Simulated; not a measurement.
# In2Se3STl2, PBE: a self-consistent calculation at fixed positions

Program: an electronic-structure code (development build), plane waves with its own PAW datasets. The cell is a crystal's, with a point defect. It was generated, and needn't be a real material.

## Input

Lengths are in Å, energies in eV and positions fractional. Keys for the starting density, mixing and convergence are left out.

```yaml
crystal:
  lattice:
    - [-4.078698, 4.071455, 3.375403]
    - [4.151368, -4.089777, 3.482786]
    - [4.060583, 4.071661, -3.397024]
  atoms:
    - { symbol: In, position: [0.760641, 0.267744, 0.534638] }
    - { symbol: In, position: [0.308248, 0.784553, 0.570375] }
    - { symbol: Se, position: [0.640782, 0.123962, 0.8784] }
    - { symbol: S, position: [0.189185, 0.338998, 0.484367] }
    - { symbol: Se, position: [0.326467, 0.823263, 0.15199] }
    - { symbol: Se, position: [0.78566, 0.665391, 0.513804] }
    - { symbol: Tl, position: [0.238969, 0.230519, 0.97066] }
    - { symbol: Tl, position: [0.731085, 0.704636, 0.970001] }
kpoints:
  mp_grid: { grid: [4, 4, 3], shift: [0.5, 0.0, 0.0] }
magnetization:
  spin_polarized: false
scf:
  occupations: { method: fermi_dirac }
  lower_state_search: "off"
hamiltonian:
  pseudopotentials: { kind: paw }
  xc: pbe
basis:
  ecutwfc: 420
```

## Result

- Free energy: -51395.4398 eV per cell, -6424.4300 eV per atom (its zero depends on the PAW datasets)
- Energy extrapolated to zero smearing: -51395.4388 eV per cell
- Valence electrons: 106
- k-points at the start of the run: 24
- Spin: not polarised

Electrons near each atom are the smooth valence density's integral over a sphere (radii in Å: In 1.40, Se 1.40, S 1.32, Tl 1.40). The spheres may overlap, only waves up to 11 Å⁻¹ are summed, and the values aren't ionic charges.

| Atom | Electrons |
|---|---|
| In 1 | 11.28 |
| In 2 | 11.62 |
| Se 3 | 15.20 |
| S 4 | 5.14 |
| Se 5 | 14.86 |
| Se 6 | 14.88 |
| Tl 7 | 11.14 |
| Tl 8 | 11.16 |

Long-wave Fourier components of the smooth valence density, as its integral over the cell times exp(-iG·r), in electrons:

| h k l | d, Å | Re | Im |
|---|---|---|---|
| 1 -1 0 | 5.794 | -15.6 | -5.27 |
| 0 0 1 | 5.769 | 0.02 | 9.79 |
| 0 1 0 | 5.318 | 6.03 | 10.3 |
| 0 1 -1 | 5.259 | 4.30 | -9.12 |
| 1 0 0 | 5.231 | -14.0 | 8.25 |
| 1 0 -1 | 5.209 | 4.53 | -7.72 |
| 1 -1 -1 | 4.105 | 6.56 | 4.37 |
| 1 -1 1 | 4.072 | 6.93 | 3.62 |
| 1 1 -1 | 3.429 | 2.76 | 10.7 |
| 1 -2 0 | 3.266 | -29.3 | 0.89 |
| 0 1 1 | 3.251 | 25.6 | -5.20 |
| 1 -2 1 | 3.244 | 13.9 | 1.65 |
| 1 0 1 | 3.222 | -24.4 | -10.7 |
| 0 1 -2 | 3.210 | -31.9 | -1.69 |

This state isn't known to be the ground state.
